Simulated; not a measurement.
# YKS2, a composed functional: a self-consistent calculation at fixed positions

Program: an electronic-structure code (development build), plane waves with its own PAW datasets. The cell is disordered. It was generated, and needn't be a real material.

## Input

Lengths are in Å, energies in eV and positions fractional. Keys for the starting density, mixing and convergence are left out.

```yaml
crystal:
  lattice:
    - [5.091382, -1.511782, 0.342641]
    - [0.551856, 4.82404, -0.264855]
    - [-0.126566, 1.242867, 4.168099]
  atoms:
    - { symbol: "Y", position: [0.179384, 0.843739, 0.599001] }
    - { symbol: K, position: [0.617251, 0.464932, 0.388419] }
    - { symbol: S, position: [0.781329, 0.066027, 0.043622] }
    - { symbol: S, position: [0.214265, 0.2767, 0.956515] }
kpoints:
  mp_grid: { grid: [4, 4, 4], shift: [0.0, 0.5, 0.0] }
magnetization:
  spin_polarized: false
scf:
  occupations: { method: fermi_dirac }
  lower_state_search: "off"
hamiltonian:
  pseudopotentials: { kind: paw }
  xc: { exchange: rpbe, correlation: pbe }
basis:
  ecutwfc: 420
```

## Result

- Free energy: -7210.4844 eV per cell, -1802.6211 eV per atom (its zero depends on the PAW datasets)
- Energy extrapolated to zero smearing: -7210.4395 eV per cell
- Valence electrons: 32
- k-points at the start of the run: 32
- Spin: not polarised

Electrons near each atom are the smooth valence density's integral over a sphere (radii in Å: Y 1.40, K 1.40, S 1.32). The spheres may overlap, only waves up to 11 Å⁻¹ are summed, and the values aren't ionic charges.

| Atom | Electrons |
|---|---|
| Y 1 | 8.71 |
| K 2 | 7.94 |
| S 3 | 5.23 |
| S 4 | 5.33 |

Long-wave Fourier components of the smooth valence density, as the integral over the cell of the density times exp(-iG·r), in electrons:

| h k l | d, Å | Re | Im |
|---|---|---|---|
| 1 0 0 | 5.238 | 0.02 | -2.45 |
| 0 1 0 | 4.665 | 0.92 | -1.25 |
| 0 0 1 | 4.237 | -2.75 | -0.05 |
| 1 -1 0 | 3.823 | 2.77 | -5.51 |
| 0 1 1 | 3.556 | 0.71 | -3.05 |
| 1 0 -1 | 3.306 | -4.85 | -2.70 |
| 1 0 1 | 3.282 | 9.33 | 5.46 |
| 1 1 0 | 3.222 | 8.97 | -1.11 |
| 1 -1 -1 | 3.148 | 1.46 | 13.5 |
| 0 1 -1 | 2.837 | 5.59 | -9.39 |
| 1 1 1 | 2.772 | -8.52 | 3.20 |
| 2 0 0 | 2.619 | -6.24 | -7.97 |
| 1 -1 1 | 2.605 | 1.35 | 5.94 |
| 2 -1 0 | 2.471 | -4.34 | 2.98 |

This state isn't known to be the ground state.
